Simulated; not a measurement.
# Ir6Er2B8, r2SCAN: a self-consistent calculation at fixed positions

Program: an electronic-structure code (development build), plane waves with its own PAW datasets. The cell is a known structure type with other elements put in, then strained and with its atoms displaced. It was generated, and needn't be a real material.

## Input

Lengths are in Å, energies in eV and positions fractional. Keys for the starting density, mixing and convergence are left out.

```yaml
crystal:
  lattice:
    - [7.850945, 0.015007, -0.003619]
    - [-3.912476, 6.774068, -0.026045]
    - [-0.001672, -0.014859, 3.687282]
  atoms:
    - { symbol: Ir, position: [0.070832, 0.3272, 0.253151] }
    - { symbol: Ir, position: [0.743772, 0.063439, 0.751413] }
    - { symbol: Ir, position: [0.662941, 0.736529, 0.251832] }
    - { symbol: Ir, position: [0.937618, 0.687265, 0.742895] }
    - { symbol: Ir, position: [0.261912, 0.92756, 0.24877] }
    - { symbol: Ir, position: [0.328801, 0.260572, 0.747606] }
    - { symbol: Er, position: [0.331607, 0.667506, 0.744402] }
    - { symbol: Er, position: [0.673088, 0.333311, 0.253534] }
    - { symbol: B, position: [0.000362, 0.998915, 0.997601] }
    - { symbol: B, position: [0.998352, 0.992846, 0.486145] }
    - { symbol: B, position: [0.391947, 0.446954, 0.258195] }
    - { symbol: B, position: [0.962348, 0.392759, 0.733316] }
    - { symbol: B, position: [0.557823, 0.946478, 0.248551] }
    - { symbol: B, position: [0.590984, 0.558305, 0.731786] }
    - { symbol: B, position: [0.037696, 0.59436, 0.255012] }
    - { symbol: B, position: [0.439714, 0.042051, 0.749654] }
kpoints:
  mp_grid: { grid: [3, 3, 5], shift: [0.0, 0.0, 0.0] }
magnetization:
  spin_polarized: false
scf:
  occupations: { method: fermi_dirac }
  lower_state_search: standard
hamiltonian:
  pseudopotentials: { kind: paw }
  xc: r2scan
basis:
  ecutwfc: 500
```

## Result

- Free energy: -97144.8035 eV per cell, -6071.5502 eV per atom (its zero depends on the PAW datasets)
- Energy extrapolated to zero smearing: -97144.3840 eV per cell
- Valence electrons: 170
- k-points at the start of the run: 23
- Spin: not polarised

Electrons near each atom are the smooth valence density's integral over a sphere (radii in Å: Ir 1.40, Er 1.40, B 1.15). The spheres may overlap, only waves up to 11 Å⁻¹ are summed, and the values aren't ionic charges.

| Atom | Electrons |
|---|---|
| Ir 1 | 16.24 |
| Ir 2 | 16.15 |
| Ir 3 | 16.26 |
| Ir 4 | 16.10 |
| Ir 5 | 16.18 |
| Ir 6 | 16.16 |
| Er 7 | 20.20 |
| Er 8 | 20.11 |
| B 9 | 2.82 |
| B 10 | 2.82 |
| B 11 | 2.95 |
| B 12 | 2.89 |
| B 13 | 2.94 |
| B 14 | 2.92 |
| B 15 | 2.87 |
| B 16 | 2.88 |

Long-wave Fourier components of the smooth valence density, as its integral over the cell times exp(-iG·r), in electrons:

| h k l | d, Å | Re | Im |
|---|---|---|---|
| 1 0 0 | 6.806 | -7.05 | -1.07 |
| 1 -1 0 | 6.783 | -7.02 | 1.90 |
| 0 1 0 | 6.781 | -6.40 | 1.64 |
| 2 -1 0 | 3.925 | 1.52 | -0.76 |
| 1 1 0 | 3.924 | 3.40 | 0.08 |
| 1 -2 0 | 3.911 | 1.04 | -0.75 |
| 0 0 1 | 3.687 | -2.34 | -0.15 |
| 2 0 0 | 3.403 | -26.0 | 0.12 |
| 2 -2 0 | 3.392 | -26.0 | 1.13 |
| 0 2 0 | 3.391 | -28.1 | 2.14 |
| 0 1 -1 | 3.250 | 15.2 | -1.83 |
| 1 0 -1 | 3.249 | -13.9 | -0.46 |
| 1 -1 1 | 3.244 | -12.6 | 1.83 |
| 1 0 1 | 3.235 | 13.7 | 0.53 |

This state isn't known to be the ground state.
